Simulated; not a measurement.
# SrBi, PBE: a self-consistent calculation at fixed positions

Program: an electronic-structure code (development build), plane waves with its own PAW datasets. The cell is a known structure type with other elements put in, then strained and with its atoms displaced. It was generated, and needn't be a real material.

## Input

Lengths are in Å, energies in eV and positions fractional. Keys for the starting density, mixing and convergence are left out.

```yaml
crystal:
  lattice:
    - [-0.000436, 2.961926, 3.097117]
    - [3.152978, 0.012388, 3.084293]
    - [3.13374, 2.929864, 0.031625]
  atoms:
    - { symbol: Sr, position: [0.015418, 0.99812, 0.036632] }
    - { symbol: Bi, position: [0.500306, 0.476358, 0.496727] }
kpoints:
  mp_grid: { grid: [5, 5, 5], shift: [0.5, 0.5, 0.0] }
magnetization:
  spin_polarized: false
scf:
  occupations: { method: fermi_dirac }
  lower_state_search: "off"
hamiltonian:
  pseudopotentials: { kind: paw }
  xc: pbe
basis:
  ecutwfc: 420
```

## Result

- Free energy: -15940.5336 eV per cell, -7970.2668 eV per atom (its zero depends on the PAW datasets)
- Energy extrapolated to zero smearing: -15940.5023 eV per cell
- Valence electrons: 25
- k-points at the start of the run: 63
- Spin: not polarised

Electrons near each atom are the smooth valence density's integral over a sphere (radii in Å: Sr 1.40, Bi 1.40). The spheres may overlap, only waves up to 11 Å⁻¹ are summed, and the values aren't ionic charges.

| Atom | Electrons |
|---|---|
| Sr 1 | 8.31 |
| Bi 2 | 13.13 |

Long-wave Fourier components of the smooth valence density, as its integral over the cell times exp(-iG·r), in electrons:

| h k l | d, Å | Re | Im |
|---|---|---|---|
| 1 0 0 | 3.539 | -3.79 | -0.52 |
| 1 1 1 | 3.538 | -3.91 | -3.27 |
| 0 1 0 | 3.517 | -3.65 | -1.30 |
| 0 0 1 | 3.489 | -3.87 | -1.44 |
| 0 1 1 | 3.143 | 13.0 | 0.36 |
| 1 1 0 | 3.075 | 12.8 | 0.80 |
| 1 0 1 | 2.939 | 12.0 | -1.27 |
| 1 2 1 | 2.205 | 7.64 | 0.73 |
| 1 0 -1 | 2.191 | 7.91 | 0.27 |
| 1 -1 0 | 2.154 | 7.62 | -1.03 |
| 2 1 1 | 2.141 | 7.29 | -0.27 |
| 1 1 2 | 2.140 | 7.13 | -0.48 |
| 0 1 -1 | 2.109 | 7.27 | 1.23 |
| 0 2 1 | 1.883 | -1.67 | -1.60 |

This state isn't known to be the ground state.
